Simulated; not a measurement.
# CsO6Nb, r2SCAN: a self-consistent calculation at fixed positions

Program: an electronic-structure code (development build), plane waves with its own PAW datasets. The cell is a known structure type with other elements put in, at an estimated volume. It was generated, and needn't be a real material.

## Input

Lengths are in Å, energies in eV and positions fractional. Keys for the starting density, mixing and convergence are left out.

```yaml
crystal:
  lattice:
    - [3.76016, 2.170931, 2.601107]
    - [-3.76016, 2.170931, 2.601107]
    - [0.0, -4.341862, 2.601107]
  atoms:
    - { symbol: Cs, position: [0.0, 0.0, 0.0] }
    - { symbol: O, position: [0.208, 0.5809, 0.3068] }
    - { symbol: O, position: [0.3068, 0.208, 0.5809] }
    - { symbol: O, position: [0.5809, 0.3068, 0.208] }
    - { symbol: O, position: [0.792, 0.4191, 0.6932] }
    - { symbol: O, position: [0.6932, 0.792, 0.4191] }
    - { symbol: O, position: [0.4191, 0.6932, 0.792] }
    - { symbol: Nb, position: [0.5, 0.5, 0.5] }
kpoints:
  mp_grid: { grid: [4, 4, 4], shift: [0.5, 0.5, 0.5] }
magnetization:
  spin_polarized: false
scf:
  occupations: { method: fermi_dirac, width: 0.0216 }
  lower_state_search: "off"
hamiltonian:
  pseudopotentials: { kind: paw }
  xc: r2scan
basis:
  ecutwfc: 500
```

## Result

- Free energy: -13645.2273 eV per cell, -1705.6534 eV per atom (its zero depends on the PAW datasets)
- Energy extrapolated to zero smearing: -13645.2118 eV per cell
- Valence electrons: 58
- k-points at the start of the run: 12
- Spin: not polarised

Electrons near each atom are the smooth valence density's integral over a sphere (radii in Å: Cs 1.40, O 0.95, Nb 1.40). The spheres may overlap, only waves up to 11 Å⁻¹ are summed, and the values aren't ionic charges.

| Atom | Electrons |
|---|---|
| Cs 1 | 6.69 |
| O 2 | 5.53 |
| O 3 | 5.53 |
| O 4 | 5.53 |
| O 5 | 5.53 |
| O 6 | 5.53 |
| O 7 | 5.53 |
| Nb 8 | 14.30 |

Long-wave Fourier components of the smooth valence density, as its integral over the cell times exp(-iG·r), in electrons:

| h k l | d, Å | Re | Im |
|---|---|---|---|
| 0 0 1 | 5.000 | -14.3 | 0.00 |
| 0 1 0 | 5.000 | -14.3 | 0.00 |
| 1 0 0 | 5.000 | -14.3 | 0.00 |
| 0 1 -1 | 3.760 | 12.1 | 0.00 |
| 1 0 -1 | 3.760 | 12.1 | 0.00 |
| 1 -1 0 | 3.760 | 12.1 | 0.00 |
| 0 1 1 | 3.347 | 11.2 | 0.00 |
| 1 0 1 | 3.347 | 11.2 | 0.00 |
| 1 1 0 | 3.347 | 11.2 | 0.00 |
| 1 1 -1 | 3.005 | -8.21 | 0.00 |
| 1 -1 1 | 3.005 | -8.21 | 0.00 |
| 1 -1 -1 | 3.005 | -8.21 | 0.00 |
| 1 1 1 | 2.601 | 15.8 | 0.00 |
| 0 0 2 | 2.500 | -1.01 | 0.00 |

This state isn't known to be the ground state.
